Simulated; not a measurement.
# SnRhS4Cu2, PBE: a self-consistent calculation at fixed positions

Program: an electronic-structure code (development build), plane waves with its own PAW datasets. The cell is a known structure type with other elements put in, at an estimated volume. It was generated, and needn't be a real material.

## Input

Lengths are in Å, energies in eV and positions fractional. Keys for the starting density, mixing and convergence are left out.

```yaml
crystal:
  lattice:
    - [0.0, 5.354895, 0.0]
    - [5.354895, 0.0, 0.0]
    - [2.677447, 2.677447, -5.353803]
  atoms:
    - { symbol: Sn, position: [0.5, 0.5, 0.0] }
    - { symbol: Rh, position: [0.0, 0.0, 0.0] }
    - { symbol: S, position: [0.3753, 0.3753, 0.7336] }
    - { symbol: S, position: [0.6247, 0.1089, 0.2664] }
    - { symbol: S, position: [0.8911, 0.8911, 0.7336] }
    - { symbol: S, position: [0.1089, 0.6247, 0.2664] }
    - { symbol: Cu, position: [0.75, 0.25, 0.5] }
    - { symbol: Cu, position: [0.25, 0.75, 0.5] }
kpoints:
  mp_grid: { grid: [4, 4, 4], shift: [0.0, 0.0, 0.0] }
magnetization:
  spin_polarized: false
scf:
  occupations: { method: fermi_dirac }
  lower_state_search: "off"
hamiltonian:
  pseudopotentials: { kind: paw }
  xc: pbe
basis:
  ecutwfc: 420
```

## Result

- Free energy: -29287.3857 eV per cell, -3660.9232 eV per atom (its zero depends on the PAW datasets)
- Energy extrapolated to zero smearing: -29287.2899 eV per cell
- Valence electrons: 93
- k-points at the start of the run: 13
- Spin: not polarised

Electrons near each atom are the smooth valence density's integral over a sphere (radii in Å: Sn 1.40, Rh 1.40, S 1.32, Cu 1.40). The spheres may overlap, only waves up to 11 Å⁻¹ are summed, and the values aren't ionic charges.

| Atom | Electrons |
|---|---|
| Sn 1 | 12.45 |
| Rh 2 | 16.43 |
| S 3 | 5.52 |
| S 4 | 5.52 |
| S 5 | 5.52 |
| S 6 | 5.52 |
| Cu 7 | 18.84 |
| Cu 8 | 18.84 |

Long-wave Fourier components of the smooth valence density, as its integral over the cell times exp(-iG·r), in electrons:

| h k l | d, Å | Re | Im |
|---|---|---|---|
| 0 0 1 | 5.354 | -10.6 | 0.00 |
| 0 1 0 | 4.789 | 3.72 | 0.00 |
| 0 1 1 | 4.789 | 3.72 | 0.00 |
| 1 0 0 | 4.789 | 3.72 | 0.00 |
| 1 0 1 | 4.789 | 3.72 | 0.00 |
| 1 -1 0 | 3.787 | -9.67 | 0.00 |
| 1 1 1 | 3.787 | -9.67 | 0.00 |
| 1 1 2 | 3.091 | 48.7 | -10.9 |
| 1 1 0 | 3.091 | 48.7 | 10.9 |
| 1 -1 1 | 3.091 | 48.7 | 10.9 |
| 1 -1 -1 | 3.091 | 48.7 | -10.9 |
| 0 1 2 | 2.970 | 2.22 | 0.00 |
| 0 1 -1 | 2.970 | 2.22 | 0.00 |
| 1 0 2 | 2.970 | 2.22 | 0.00 |

This state isn't known to be the ground state.
